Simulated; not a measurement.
# SnMn3N, HSE06: a self-consistent calculation at fixed positions

Program: an electronic-structure code (development build), plane waves with its own PAW datasets. The cell is strained, with displaced atoms. It was generated, and needn't be a real material.

## Input

Lengths are in Å, energies in eV and positions fractional. Keys for the starting density, mixing and convergence are left out.

```yaml
crystal:
  lattice:
    - [3.872802, -0.063659, 0.097304]
    - [-0.063659, 3.974124, 0.026407]
    - [0.097304, 0.026407, 3.947664]
  atoms:
    - { symbol: Sn, position: [0.967648, 0.034731, 0.029698] }
    - { symbol: Mn, position: [0.956578, 0.515102, 0.464267], spin: 4.5 }
    - { symbol: Mn, position: [0.480742, 0.019199, 0.496303], spin: -4.5 }
    - { symbol: Mn, position: [0.469809, 0.488719, 0.00689], spin: 4.5 }
    - { symbol: "N", position: [0.470326, 0.50346, 0.507766] }
kpoints:
  mp_grid: { grid: [5, 5, 5], shift: [0, 0, 0] }
magnetization:
  spin_polarized: true
scf:
  occupations: { method: methfessel_paxton, width: 0.0442 }
hamiltonian:
  pseudopotentials: { kind: paw }
  xc: hse06
basis:
  ecutwfc: 420
```

## Result

- Free energy: -18105.9821 eV per cell, -3621.1964 eV per atom (its zero depends on the PAW datasets)
- Energy extrapolated to zero smearing: -18105.9822 eV per cell
- Valence electrons: 64
- k-points at the start of the run: 63
- Spin: collinear
- Total spin moment of the cell: about 3.6 μB

Electrons near each atom are the smooth valence density's integral over a sphere (radii in Å: Sn 1.40, Mn 1.40, N 1.02). The spheres may overlap, only waves up to 11 Å⁻¹ are summed, and the values aren't ionic charges. The spin moments are the program's own, from other spheres that don't overlap.

| Atom | Electrons | Spin moment, μB |
|---|---|---|
| Sn 1 | 12.73 | -0.03 |
| Mn 2 | 15.10 | 3.09 |
| Mn 3 | 14.97 | -3.20 |
| Mn 4 | 14.98 | 3.25 |
| N 5 | 5.24 | -0.02 |

Long-wave Fourier components of the smooth valence density, as its integral over the cell times exp(-iG·r), in electrons:

| h k l | d, Å | Re | Im |
|---|---|---|---|
| 0 1 0 | 3.972 | -6.14 | -3.27 |
| 0 0 1 | 3.944 | -5.80 | -5.15 |
| 1 0 0 | 3.868 | -6.17 | 0.80 |
| 1 0 1 | 2.833 | 2.19 | -4.28 |
| 0 1 1 | 2.819 | 0.29 | -1.26 |
| 1 -1 0 | 2.818 | 1.11 | -0.97 |
| 0 1 -1 | 2.779 | 0.58 | -2.99 |
| 1 1 0 | 2.727 | 0.62 | 1.21 |
| 1 0 -1 | 2.695 | 0.38 | 1.78 |
| 1 -1 1 | 2.322 | 27.6 | 8.79 |
| 1 1 1 | 2.292 | 28.2 | 3.89 |
| 1 -1 -1 | 2.265 | 27.5 | 7.21 |
| 1 1 -1 | 2.197 | 27.6 | 2.36 |
| 0 2 0 | 1.986 | 28.8 | -4.41 |

This state isn't known to be the ground state.
